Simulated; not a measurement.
# Se4SnCdCu2, r2SCAN: a self-consistent calculation at fixed positions

Program: an electronic-structure code (development build), plane waves with its own PAW datasets. The cell is strained, with displaced atoms. It was generated, and needn't be a real material.

## Input

Lengths are in Å, energies in eV and positions fractional. Keys for the starting density, mixing and convergence are left out.

```yaml
crystal:
  lattice:
    - [-0.006837, 5.739237, -0.000245]
    - [5.735425, -0.006837, -0.009536]
    - [2.873614, 2.866439, -5.589856]
  atoms:
    - { symbol: Se, position: [0.397448, 0.373867, 0.737611] }
    - { symbol: Se, position: [0.63532, 0.153137, 0.254015] }
    - { symbol: Se, position: [0.855725, 0.88119, 0.709883] }
    - { symbol: Se, position: [0.14339, 0.588642, 0.274884] }
    - { symbol: Sn, position: [0.490631, 0.501512, 0.995239] }
    - { symbol: Cd, position: [0.984297, 0.949902, 0.033343] }
    - { symbol: Cu, position: [0.7849, 0.239382, 0.496756] }
    - { symbol: Cu, position: [0.302007, 0.740955, 0.516484] }
kpoints:
  mp_grid: { grid: [4, 4, 3], shift: [0.5, 0.0, 0.5] }
magnetization:
  spin_polarized: false
scf:
  occupations: { method: cold, width: 0.0199 }
  lower_state_search: "off"
hamiltonian:
  pseudopotentials: { kind: paw }
  xc: r2scan
basis:
  ecutwfc: 500
```

## Result

- Free energy: -49484.2507 eV per cell, -6185.5313 eV per atom (its zero depends on the PAW datasets)
- Energy extrapolated to zero smearing: -49484.2507 eV per cell
- Valence electrons: 136
- k-points at the start of the run: 24
- Spin: not polarised

Electrons near each atom are the smooth valence density's integral over a sphere (radii in Å: Se 1.40, Sn 1.40, Cd 1.40, Cu 1.40). The spheres may overlap, only waves up to 11 Å⁻¹ are summed, and the values aren't ionic charges.

| Atom | Electrons |
|---|---|
| Se 1 | 15.28 |
| Se 2 | 15.22 |
| Se 3 | 15.35 |
| Se 4 | 15.32 |
| Sn 5 | 12.54 |
| Cd 6 | 18.75 |
| Cu 7 | 18.93 |
| Cu 8 | 18.52 |

Long-wave Fourier components of the smooth valence density, as its integral over the cell times exp(-iG·r), in electrons:

| h k l | d, Å | Re | Im |
|---|---|---|---|
| 0 0 1 | 5.585 | -13.3 | -2.10 |
| 0 1 1 | 5.109 | 0.01 | 2.90 |
| 1 0 1 | 5.105 | 4.70 | -6.84 |
| 1 0 0 | 5.105 | 1.04 | 3.67 |
| 0 1 0 | 5.095 | 1.90 | 0.90 |
| 1 -1 0 | 4.062 | -4.89 | 11.1 |
| 1 1 1 | 4.052 | -5.71 | 4.66 |
| 1 -1 -1 | 3.288 | 47.7 | -54.1 |
| 1 1 2 | 3.284 | 52.4 | -51.3 |
| 1 -1 1 | 3.281 | 50.3 | 27.6 |
| 1 1 0 | 3.276 | 53.3 | 45.3 |
| 0 1 2 | 3.128 | 13.6 | -2.52 |
| 1 0 2 | 3.124 | 8.91 | -4.83 |
| 1 0 -1 | 3.123 | 4.84 | 5.20 |

This state isn't known to be the ground state.
